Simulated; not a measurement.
# Se4P2Al2, a composed functional: a self-consistent calculation at fixed positions

Program: an electronic-structure code (development build), plane waves with its own PAW datasets. The cell is a known structure type with other elements put in, then strained and with its atoms displaced. It was generated, and needn't be a real material.

## Input

Lengths are in Å, energies in eV and positions fractional. Keys for the starting density, mixing and convergence are left out.

```yaml
crystal:
  lattice:
    - [0.060596, 5.875089, 0.143232]
    - [5.787687, 0.060596, 0.046461]
    - [2.878256, 2.826384, -5.808023]
  atoms:
    - { symbol: Se, position: [0.387715, 0.387268, 0.74028] }
    - { symbol: Se, position: [0.627509, 0.130854, 0.255299] }
    - { symbol: Se, position: [0.890112, 0.862232, 0.773536] }
    - { symbol: Se, position: [0.108348, 0.614513, 0.246685] }
    - { symbol: P, position: [0.007812, 0.008203, 0.987791] }
    - { symbol: P, position: [0.747068, 0.241016, 0.494112] }
    - { symbol: Al, position: [0.498977, 0.487478, 0.998921] }
    - { symbol: Al, position: [0.243287, 0.755601, 0.491982] }
kpoints:
  mp_grid: { grid: [4, 4, 3], shift: [0.5, 0.5, 0.5] }
magnetization:
  spin_polarized: false
scf:
  occupations: { method: fermi_dirac }
  lower_state_search: "off"
hamiltonian:
  pseudopotentials: { kind: paw }
  xc:
    exchange: { pbe: { weight: 1.0, kappa: 1.043, mu: 0.1453 } }
    correlation: pbe
basis:
  ecutwfc: 420
```

## Result

- Free energy: -24261.3163 eV per cell, -3032.6645 eV per atom (its zero depends on the PAW datasets)
- Energy extrapolated to zero smearing: -24261.2414 eV per cell
- Valence electrons: 80
- k-points at the start of the run: 24
- Spin: not polarised

Electrons near each atom are the smooth valence density's integral over a sphere (radii in Å: Se 1.40, P 1.39, Al 1.40). The spheres may overlap, only waves up to 11 Å⁻¹ are summed, and the values aren't ionic charges.

| Atom | Electrons |
|---|---|
| Se 1 | 15.03 |
| Se 2 | 15.06 |
| Se 3 | 15.06 |
| Se 4 | 14.99 |
| P 5 | 4.34 |
| P 6 | 4.31 |
| Al 7 | 2.00 |
| Al 8 | 1.94 |

Long-wave Fourier components of the smooth valence density, as its integral over the cell times exp(-iG·r), in electrons:

| h k l | d, Å | Re | Im |
|---|---|---|---|
| 0 0 1 | 5.897 | 1.05 | -0.07 |
| 1 0 0 | 5.358 | 3.12 | 2.75 |
| 0 1 0 | 5.226 | -0.41 | -1.65 |
| 0 1 1 | 5.164 | 0.54 | 3.80 |
| 1 0 1 | 5.157 | 6.14 | -1.57 |
| 1 1 1 | 4.163 | -0.05 | 4.30 |
| 1 -1 0 | 4.079 | -0.15 | -3.06 |
| 1 1 0 | 3.475 | 6.56 | 46.9 |
| 1 -1 -1 | 3.391 | 5.42 | -46.9 |
| 1 0 -1 | 3.341 | 2.48 | 0.30 |
| 1 1 2 | 3.331 | 2.57 | -44.7 |
| 1 -1 1 | 3.320 | 7.80 | 45.6 |
| 0 1 -1 | 3.275 | 4.52 | 3.81 |
| 0 1 2 | 3.229 | 1.43 | 2.64 |

This state isn't known to be the ground state.
